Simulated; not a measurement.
# MgCCo3, r2SCAN: a self-consistent calculation at fixed positions

Program: an electronic-structure code (development build), plane waves with its own PAW datasets. The cell is a known structure type with other elements put in, at an estimated volume. It was generated, and needn't be a real material.

## Input

Lengths are in Å, energies in eV and positions fractional. Keys for the starting density, mixing and convergence are left out.

```yaml
crystal:
  lattice:
    - [3.817537, 0.0, 0.0]
    - [0.0, 3.817537, 0.0]
    - [0.0, 0.0, 3.817537]
  atoms:
    - { symbol: Mg, position: [0.0, 0.0, 0.0] }
    - { symbol: C, position: [0.5, 0.5, 0.5] }
    - { symbol: Co, position: [0.0, 0.5, 0.5] }
    - { symbol: Co, position: [0.5, 0.0, 0.5] }
    - { symbol: Co, position: [0.5, 0.5, 0.0] }
kpoints:
  mp_grid: { grid: [5, 5, 5], shift: [0.5, 0.5, 0.5] }
magnetization:
  spin_polarized: false
scf:
  occupations: { method: fermi_dirac, width: 0.0297 }
  lower_state_search: "off"
hamiltonian:
  pseudopotentials: { kind: paw }
  xc: r2scan
basis:
  ecutwfc: 500
```

## Result

- Free energy: -17572.0462 eV per cell, -3514.4092 eV per atom (its zero depends on the PAW datasets)
- Energy extrapolated to zero smearing: -17572.0382 eV per cell
- Valence electrons: 65
- k-points at the start of the run: 10
- Spin: not polarised

Electrons near each atom are the smooth valence density's integral over a sphere (radii in Å: Mg 1.40, C 1.06, Co 1.39). The spheres may overlap, only waves up to 11 Å⁻¹ are summed, and the values aren't ionic charges.

| Atom | Electrons |
|---|---|
| Mg 1 | 9.35 |
| C 2 | 4.19 |
| Co 3 | 17.28 |
| Co 4 | 17.28 |
| Co 5 | 17.28 |

Long-wave Fourier components of the smooth valence density, as its integral over the cell times exp(-iG·r), in electrons:

| h k l | d, Å | Re | Im |
|---|---|---|---|
| 0 0 1 | 3.817 | -8.93 | 0.00 |
| 0 1 0 | 3.817 | -8.93 | 0.00 |
| 1 0 0 | 3.817 | -8.93 | 0.00 |
| 0 1 1 | 2.699 | -3.13 | 0.00 |
| 0 1 -1 | 2.699 | -3.13 | 0.00 |
| 1 0 1 | 2.699 | -3.13 | 0.00 |
| 1 0 -1 | 2.699 | -3.13 | 0.00 |
| 1 1 0 | 2.699 | -3.13 | 0.00 |
| 1 -1 0 | 2.699 | -3.13 | 0.00 |
| 1 1 1 | 2.204 | 35.6 | 0.00 |
| 1 1 -1 | 2.204 | 35.6 | 0.00 |
| 1 -1 1 | 2.204 | 35.6 | 0.00 |
| 1 -1 -1 | 2.204 | 35.6 | 0.00 |
| 0 0 2 | 1.909 | 34.1 | 0.00 |

This state isn't known to be the ground state.
